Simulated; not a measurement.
# S8Au2Br2, a composed functional: a self-consistent calculation at fixed positions

Program: an electronic-structure code (development build), plane waves with its own PAW datasets. The cell is a known structure type with other elements put in, then strained and with its atoms displaced. It was generated, and needn't be a real material.

## Input

Lengths are in Å, energies in eV and positions fractional. Keys for the starting density, mixing and convergence are left out.

```yaml
crystal:
  lattice:
    - [6.12363, -0.000258, -0.004301]
    - [1.344404, 7.106559, 0.00019]
    - [0.346606, 1.681137, 8.201086]
  atoms:
    - { symbol: S, position: [0.42201, 0.256811, 0.367296] }
    - { symbol: S, position: [0.591446, 0.749928, 0.63628] }
    - { symbol: S, position: [0.039194, 0.014175, 0.696826] }
    - { symbol: S, position: [0.951337, 0.980364, 0.296339] }
    - { symbol: S, position: [0.160969, 0.535143, 0.670419] }
    - { symbol: S, position: [0.854056, 0.467647, 0.326743] }
    - { symbol: Au, position: [0.008448, 0.995498, 0.999585] }
    - { symbol: Au, position: [0.509853, 0.495624, 0.496306] }
    - { symbol: S, position: [0.719947, 0.291375, 8.3e-05] }
    - { symbol: S, position: [0.282384, 0.709637, 0.013668] }
    - { symbol: Br, position: [0.73531, 0.256668, 0.237635] }
    - { symbol: Br, position: [0.266372, 0.744267, 0.749591] }
kpoints:
  mp_grid: { grid: [3, 3, 3], shift: [0.0, 0.5, 0.5] }
magnetization:
  spin_polarized: false
scf:
  occupations: { method: fermi_dirac }
  lower_state_search: "off"
hamiltonian:
  pseudopotentials: { kind: paw }
  xc: { exchange: { rpbe: 0.16, slater: 0.84 }, correlation: pbesol }
basis:
  ecutwfc: 420
```

## Result

- Free energy: -37962.5041 eV per cell, -3163.5420 eV per atom (its zero depends on the PAW datasets)
- Energy extrapolated to zero smearing: -37962.3263 eV per cell
- Valence electrons: 100
- k-points at the start of the run: 14
- Spin: not polarised

Electrons near each atom are the smooth valence density's integral over a sphere (radii in Å: S 1.32, Au 1.40, Br 1.40). The spheres may overlap, only waves up to 11 Å⁻¹ are summed, and the values aren't ionic charges.

| Atom | Electrons |
|---|---|
| S 1 | 5.30 |
| S 2 | 5.23 |
| S 3 | 5.25 |
| S 4 | 5.26 |
| S 5 | 5.44 |
| S 6 | 5.32 |
| Au 7 | 17.85 |
| Au 8 | 17.85 |
| S 9 | 5.51 |
| S 10 | 5.28 |
| Br 11 | 7.09 |
| Br 12 | 6.92 |

Long-wave Fourier components of the smooth valence density, as its integral over the cell times exp(-iG·r), in electrons:

| h k l | d, Å | Re | Im |
|---|---|---|---|
| 0 0 1 | 8.201 | -4.30 | -0.87 |
| 0 1 0 | 6.962 | -3.02 | 0.38 |
| 1 0 0 | 6.017 | 3.52 | 0.52 |
| 0 1 1 | 5.927 | 13.9 | 1.29 |
| 1 1 0 | 5.026 | 50.1 | -0.28 |
| 1 0 1 | 4.858 | 43.5 | -1.27 |
| 0 1 -1 | 4.848 | 46.3 | -0.15 |
| 1 0 -1 | 4.845 | 15.3 | -1.66 |
| 1 1 1 | 4.598 | 12.4 | -0.88 |
| 1 -1 0 | 4.191 | 20.1 | -2.17 |
| 0 0 2 | 4.101 | 17.2 | -0.90 |
| 1 1 -1 | 4.029 | 7.30 | 0.23 |
| 1 -1 -1 | 3.927 | -0.33 | -0.20 |
| 0 1 2 | 3.892 | 4.63 | -1.10 |

This state isn't known to be the ground state.
